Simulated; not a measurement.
# Tl2Ca2Ir4, PBE with spin-orbit coupling: a self-consistent calculation at fixed positions

Program: an electronic-structure code (development build), plane waves with its own PAW datasets. The cell is a known structure type with other elements put in, then strained and with its atoms displaced. It was generated, and needn't be a real material.

## Input

Lengths are in Å, energies in eV and positions fractional. Keys for the starting density, mixing and convergence are left out.

```yaml
crystal:
  lattice:
    - [4.350936, 0.042605, 0.02933]
    - [2.124249, -5.191447, 0.010296]
    - [-0.049185, -0.006094, -7.568734]
  atoms:
    - { symbol: Tl, position: [0.752585, 0.460099, 0.76357] }
    - { symbol: Tl, position: [0.301505, 0.51627, 0.259016] }
    - { symbol: Ca, position: [0.082078, 0.868219, 0.767065] }
    - { symbol: Ca, position: [0.931083, 0.142186, 0.226842] }
    - { symbol: Ir, position: [0.354317, 0.284082, 0.986568], spin: 1, spin_axis: [-0.16231, -0.96324, 0.21408] }
    - { symbol: Ir, position: [0.651916, 0.75293, 0.443334], spin: 1, spin_axis: [-0.16231, -0.96324, 0.21408] }
    - { symbol: Ir, position: [0.623295, 0.708542, 0.033863], spin: 1, spin_axis: [-0.16231, -0.96324, 0.21408] }
    - { symbol: Ir, position: [0.349091, 0.260591, 0.553194], spin: 1, spin_axis: [-0.16231, -0.96324, 0.21408] }
kpoints:
  mp_grid: { grid: [5, 4, 3], shift: [0.5, 0.0, 0.5] }
magnetization:
  noncollinear: true
  spin_orbit: true
scf:
  occupations: { method: fermi_dirac, width: 0.0303 }
hamiltonian:
  pseudopotentials: { kind: paw_fr }
  xc: pbe
basis:
  ecutwfc: 420
```

## Result

- Free energy: -74458.5318 eV per cell, -9307.3165 eV per atom (its zero depends on the PAW datasets)
- Energy extrapolated to zero smearing: -74458.5215 eV per cell
- Valence electrons: 114
- k-points at the start of the run: 60
- Spin: spinor wavefunctions, with every site's spin moment under 0.01 μB

Electrons near each atom are the smooth valence density's integral over a sphere (radii in Å: Tl 1.40, Ca 1.40, Ir 1.40). The spheres may overlap, only waves up to 11 Å⁻¹ are summed, and the values aren't ionic charges.

| Atom | Electrons |
|---|---|
| Tl 1 | 11.65 |
| Tl 2 | 11.78 |
| Ca 3 | 8.48 |
| Ca 4 | 8.55 |
| Ir 5 | 15.90 |
| Ir 6 | 15.66 |
| Ir 7 | 15.88 |
| Ir 8 | 15.70 |

Long-wave Fourier components of the smooth valence density, as its integral over the cell times exp(-iG·r), in electrons:

| h k l | d, Å | Re | Im |
|---|---|---|---|
| 0 0 1 | 7.568 | 4.01 | -2.28 |
| 0 1 0 | 5.212 | -17.2 | -1.99 |
| 0 1 1 | 4.295 | 0.36 | -0.07 |
| 0 1 -1 | 4.290 | -9.35 | -1.53 |
| 1 0 0 | 4.043 | -21.6 | -1.19 |
| 1 1 0 | 3.987 | -15.6 | -1.94 |
| 0 0 2 | 3.784 | 11.7 | -0.65 |
| 1 0 -1 | 3.585 | 0.32 | -3.80 |
| 1 0 1 | 3.547 | -2.13 | 3.71 |
| 1 1 -1 | 3.544 | 2.76 | -3.06 |
| 1 1 1 | 3.511 | 8.72 | -3.25 |
| 0 1 2 | 3.064 | -7.74 | -0.83 |
| 0 1 -2 | 3.060 | 10.9 | 0.96 |
| 1 0 -2 | 2.781 | -21.9 | -2.39 |

This state isn't known to be the ground state.
